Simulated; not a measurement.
# Br8NiGa2, PBE: a self-consistent calculation at fixed positions

Program: an electronic-structure code (development build), plane waves with its own PAW datasets. The cell is a known structure type with other elements put in, then strained and with its atoms displaced. It was generated, and needn't be a real material.

## Input

Lengths are in Å, energies in eV and positions fractional. Keys for the starting density, mixing and convergence are left out.

```yaml
crystal:
  lattice:
    - [6.319035, 3.949652, 0.074101]
    - [6.286814, -3.899102, 0.046695]
    - [0.490894, -0.022166, -7.291445]
  atoms:
    - { symbol: Br, position: [0.368836, 0.92206, 0.890543] }
    - { symbol: Br, position: [0.111193, 0.67905, 0.128497] }
    - { symbol: Br, position: [0.645134, 0.084494, 0.182214] }
    - { symbol: Br, position: [0.96758, 0.351484, 0.86208] }
    - { symbol: Br, position: [0.41208, 0.464605, 0.736692] }
    - { symbol: Br, position: [0.615948, 0.555337, 0.311879] }
    - { symbol: Ni, position: [0.016369, 0.962141, 0.989845] }
    - { symbol: Br, position: [0.215583, 0.082393, 0.418329] }
    - { symbol: Br, position: [0.823912, 0.844615, 0.599489] }
    - { symbol: Ga, position: [0.239069, 0.173379, 0.670091] }
    - { symbol: Ga, position: [0.7863, 0.832129, 0.353591] }
kpoints:
  mp_grid: { grid: [3, 3, 3], shift: [0.5, 0.0, 0.5] }
magnetization:
  spin_polarized: false
scf:
  occupations: { method: methfessel_paxton, width: 0.2961 }
  lower_state_search: "off"
hamiltonian:
  pseudopotentials: { kind: paw }
  xc: pbe
basis:
  ecutwfc: 420
```

## Result

- Free energy: -35671.3505 eV per cell, -3242.8500 eV per atom (its zero depends on the PAW datasets)
- Energy extrapolated to zero smearing: -35671.3337 eV per cell
- Valence electrons: 100
- k-points at the start of the run: 14
- Spin: not polarised

Electrons near each atom are the smooth valence density's integral over a sphere (radii in Å: Br 1.40, Ni 1.38, Ga 1.40). The spheres may overlap, only waves up to 11 Å⁻¹ are summed, and the values aren't ionic charges.

| Atom | Electrons |
|---|---|
| Br 1 | 6.11 |
| Br 2 | 6.22 |
| Br 3 | 6.27 |
| Br 4 | 6.06 |
| Br 5 | 5.90 |
| Br 6 | 5.93 |
| Ni 7 | 17.36 |
| Br 8 | 6.31 |
| Br 9 | 6.63 |
| Ga 10 | 12.49 |
| Ga 11 | 13.00 |

Long-wave Fourier components of the smooth valence density, as its integral over the cell times exp(-iG·r), in electrons:

| h k l | d, Å | Re | Im |
|---|---|---|---|
| 0 0 1 | 7.296 | 6.18 | 1.63 |
| 1 0 0 | 6.685 | 17.1 | -3.89 |
| 0 1 0 | 6.634 | 28.5 | 6.76 |
| 1 1 0 | 6.293 | -2.58 | 2.88 |
| 0 1 1 | 4.999 | 25.3 | 0.34 |
| 1 0 1 | 4.991 | 36.9 | -4.87 |
| 1 1 1 | 4.907 | 37.9 | -1.59 |
| 1 0 -1 | 4.869 | -6.81 | -7.33 |
| 0 1 -1 | 4.822 | -9.71 | 3.91 |
| 1 1 -1 | 4.635 | 12.5 | 3.85 |
| 1 -1 0 | 3.924 | 33.2 | -7.74 |
| 2 1 0 | 3.713 | -9.60 | 2.13 |
| 1 2 0 | 3.687 | -17.0 | 8.24 |
| 0 0 2 | 3.648 | 0.82 | 5.53 |

This state isn't known to be the ground state.
